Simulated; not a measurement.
# Hg2Pd4Gd4, r2SCAN: a self-consistent calculation at fixed positions

Program: an electronic-structure code (development build), plane waves with its own PAW datasets. The cell is a known structure type with other elements put in, then strained and with its atoms displaced. It was generated, and needn't be a real material.

## Input

Lengths are in Å, energies in eV and positions fractional. Keys for the starting density, mixing and convergence are left out.

```yaml
crystal:
  lattice:
    - [7.819331, -0.080732, 0.167816]
    - [-0.080732, 7.43387, 0.141362]
    - [0.080226, 0.06758, 3.777435]
  atoms:
    - { symbol: Hg, position: [0.994965, 0.994341, 0.975763] }
    - { symbol: Hg, position: [0.51344, 0.517299, 0.043253] }
    - { symbol: Pd, position: [0.385009, 0.89508, 0.007918] }
    - { symbol: Pd, position: [0.121658, 0.378907, 0.990527] }
    - { symbol: Pd, position: [0.628142, 0.13653, 0.000147] }
    - { symbol: Pd, position: [0.886146, 0.634602, 0.016445] }
    - { symbol: Gd, position: [0.179002, 0.683168, 0.511323] }
    - { symbol: Gd, position: [0.314209, 0.17854, 0.492876] }
    - { symbol: Gd, position: [0.824139, 0.322767, 0.453203] }
    - { symbol: Gd, position: [0.683785, 0.847856, 0.504257] }
kpoints:
  mp_grid: { grid: [3, 3, 5], shift: [0.0, 0.0, 0.0] }
magnetization:
  spin_polarized: false
scf:
  occupations: { method: fermi_dirac, width: 0.0184 }
  lower_state_search: standard
hamiltonian:
  pseudopotentials: { kind: paw }
  xc: r2scan
basis:
  ecutwfc: 500
```

## Result

- Free energy: -92958.9735 eV per cell, -9295.8974 eV per atom (its zero depends on the PAW datasets)
- Energy extrapolated to zero smearing: -92958.9648 eV per cell
- Valence electrons: 184
- k-points at the start of the run: 23
- Spin: not polarised

Electrons near each atom are the smooth valence density's integral over a sphere (radii in Å: Hg 1.40, Pd 1.40, Gd 1.40). The spheres may overlap, only waves up to 11 Å⁻¹ are summed, and the values aren't ionic charges.

| Atom | Electrons |
|---|---|
| Hg 1 | 18.69 |
| Hg 2 | 18.63 |
| Pd 3 | 17.46 |
| Pd 4 | 17.45 |
| Pd 5 | 17.50 |
| Pd 6 | 17.45 |
| Gd 7 | 15.90 |
| Gd 8 | 15.90 |
| Gd 9 | 15.94 |
| Gd 10 | 15.91 |

Long-wave Fourier components of the smooth valence density, as its integral over the cell times exp(-iG·r), in electrons:

| h k l | d, Å | Re | Im |
|---|---|---|---|
| 1 0 0 | 7.812 | 2.00 | 2.32 |
| 0 1 0 | 7.429 | 3.66 | 0.13 |
| 1 -1 0 | 5.445 | -10.2 | -0.19 |
| 1 1 0 | 5.324 | -9.56 | 1.88 |
| 2 0 0 | 3.906 | 0.47 | -1.70 |
| 0 0 1 | 3.773 | 34.0 | -5.98 |
| 0 2 0 | 3.714 | 1.65 | 0.26 |
| 2 -1 0 | 3.490 | 1.92 | -0.77 |
| 1 0 1 | 3.457 | 4.29 | 7.23 |
| 2 1 0 | 3.426 | -6.74 | 8.72 |
| 0 1 1 | 3.416 | -3.20 | 7.88 |
| 1 -2 0 | 3.384 | -3.97 | -2.15 |
| 1 0 -1 | 3.341 | -4.16 | -2.35 |
| 1 2 0 | 3.326 | -3.22 | 2.98 |

This state isn't known to be the ground state.
